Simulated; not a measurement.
# Zn2Cr4S8, a composed functional: a self-consistent calculation at fixed positions

Program: an electronic-structure code (development build), plane waves with its own PAW datasets. The cell is a known structure type with other elements put in, at an estimated volume. It was generated, and needn't be a real material.

## Input

Lengths are in Å, energies in eV and positions fractional. Keys for the starting density, mixing and convergence are left out.

```yaml
crystal:
  lattice:
    - [0.0, 5.09593925, 5.09593925]
    - [5.09593925, 0.0, 5.09593925]
    - [5.09593925, 5.09593925, 0.0]
  atoms:
    - { symbol: Zn, position: [0.125, 0.125, 0.125] }
    - { symbol: Zn, position: [0.875, 0.875, 0.875] }
    - { symbol: Cr, position: [0.5, 0.5, 0.5] }
    - { symbol: Cr, position: [0.0, 0.5, 0.5] }
    - { symbol: Cr, position: [0.5, 0.5, 0.0] }
    - { symbol: Cr, position: [0.5, 0.0, 0.5] }
    - { symbol: S, position: [0.2648, 0.2648, 0.2648] }
    - { symbol: S, position: [0.2944, 0.7352, 0.7352] }
    - { symbol: S, position: [0.2648, 0.2648, 0.7056] }
    - { symbol: S, position: [0.7352, 0.2944, 0.7352] }
    - { symbol: S, position: [0.7056, 0.2648, 0.2648] }
    - { symbol: S, position: [0.7352, 0.7352, 0.7352] }
    - { symbol: S, position: [0.2648, 0.7056, 0.2648] }
    - { symbol: S, position: [0.7352, 0.7352, 0.2944] }
kpoints:
  mp_grid: { grid: [3, 3, 3], shift: [0.0, 0.0, 0.0] }
magnetization:
  spin_polarized: false
scf:
  occupations: { method: fermi_dirac }
  lower_state_search: "off"
hamiltonian:
  pseudopotentials: { kind: paw }
  xc: { exchange: pbe, correlation: none }
basis:
  ecutwfc: 420
```

## Result

- Free energy: -27037.4841 eV per cell, -1931.2489 eV per atom (its zero depends on the PAW datasets)
- Energy extrapolated to zero smearing: -27037.0208 eV per cell
- Valence electrons: 128
- k-points at the start of the run: 4
- Spin: not polarised

Electrons near each atom are the smooth valence density's integral over a sphere (radii in Å: Zn 1.40, Cr 1.40, S 1.32). The spheres may overlap, only waves up to 11 Å⁻¹ are summed, and the values aren't ionic charges.

| Atom | Electrons |
|---|---|
| Zn 1 | 11.14 |
| Zn 2 | 11.14 |
| Cr 3 | 13.44 |
| Cr 4 | 13.44 |
| Cr 5 | 13.44 |
| Cr 6 | 13.44 |
| S 7 | 5.43 |
| S 8 | 5.43 |
| S 9 | 5.43 |
| S 10 | 5.43 |
| S 11 | 5.43 |
| S 12 | 5.43 |
| S 13 | 5.43 |
| S 14 | 5.43 |

Long-wave Fourier components of the smooth valence density, as its integral over the cell times exp(-iG·r), in electrons:

| h k l | d, Å | Re | Im |
|---|---|---|---|
| 0 0 1 | 5.884 | -15.0 | 0.00 |
| 0 1 0 | 5.884 | -15.0 | 0.00 |
| 1 0 0 | 5.884 | -15.0 | 0.00 |
| 1 1 1 | 5.884 | 15.0 | 0.00 |
| 0 1 -1 | 3.603 | 19.1 | 0.00 |
| 1 0 -1 | 3.603 | 19.1 | 0.00 |
| 1 1 2 | 3.603 | -19.1 | 0.00 |
| 1 2 1 | 3.603 | -19.1 | 0.00 |
| 1 -1 0 | 3.603 | 19.1 | 0.00 |
| 2 1 1 | 3.603 | -19.1 | 0.00 |
| 0 1 2 | 3.073 | -29.9 | 0.00 |
| 0 2 1 | 3.073 | -29.9 | 0.00 |
| 1 0 2 | 3.073 | -29.9 | 0.00 |
| 1 1 -1 | 3.073 | 29.9 | 0.00 |

This state isn't known to be the ground state.
